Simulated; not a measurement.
# NaF2, a composed functional: a self-consistent calculation at fixed positions

Program: an electronic-structure code (development build), plane waves with its own PAW datasets. The cell is a crystal's, with a point defect. It was generated, and needn't be a real material.

## Input

Lengths are in Å, energies in eV and positions fractional. Keys for the starting density, mixing and convergence are left out.

```yaml
crystal:
  lattice:
    - [0.008847, 2.446512, 2.506475]
    - [2.572636, -0.065954, 2.581276]
    - [2.607896, 2.556574, -0.101214]
  atoms:
    - { symbol: Na, position: [0.001029, 0.977792, 0.060106] }
    - { symbol: F, position: [0.192972, 0.269384, 0.282608] }
    - { symbol: F, position: [0.74625, 0.724183, 0.875912] }
kpoints:
  mp_grid: { grid: [6, 6, 6], shift: [0.0, 0.0, 0.0] }
magnetization:
  spin_polarized: false
scf:
  occupations: { method: fermi_dirac }
  lower_state_search: "off"
hamiltonian:
  pseudopotentials: { kind: paw }
  xc: { exchange: { b88: 0.33, slater: 0.67 }, correlation: lyp }
basis:
  ecutwfc: 420
```

## Result

- Free energy: -3053.8109 eV per cell, -1017.9370 eV per atom (its zero depends on the PAW datasets)
- Energy extrapolated to zero smearing: -3053.7415 eV per cell
- Valence electrons: 23
- k-points at the start of the run: 112
- Spin: not polarised

Electrons near each atom are the smooth valence density's integral over a sphere (radii in Å: Na 1.40, F 0.96). The spheres may overlap, only waves up to 11 Å⁻¹ are summed, and the values aren't ionic charges.

| Atom | Electrons |
|---|---|
| Na 1 | 8.86 |
| F 2 | 6.50 |
| F 3 | 6.51 |

Long-wave Fourier components of the smooth valence density, as its integral over the cell times exp(-iG·r), in electrons:

| h k l | d, Å | Re | Im |
|---|---|---|---|
| 0 0 1 | 3.064 | 9.04 | -3.99 |
| 0 1 0 | 3.009 | 5.09 | 0.90 |
| 1 1 1 | 2.906 | 3.20 | -0.66 |
| 1 0 0 | 2.892 | 8.31 | 0.29 |
| 1 1 0 | 2.590 | -3.40 | -1.23 |
| 0 1 1 | 2.586 | -2.55 | 3.00 |
| 1 0 1 | 2.530 | -2.62 | 0.33 |
| 0 1 -1 | 1.875 | 10.1 | 5.78 |
| 1 0 -1 | 1.838 | 10.0 | 6.24 |
| 1 1 2 | 1.823 | 8.06 | -6.93 |
| 1 2 1 | 1.821 | 11.5 | -2.31 |
| 1 -1 0 | 1.793 | 11.3 | 0.41 |
| 2 1 1 | 1.751 | 10.4 | -1.73 |
| 1 1 -1 | 1.595 | 2.58 | 1.11 |

This state isn't known to be the ground state.
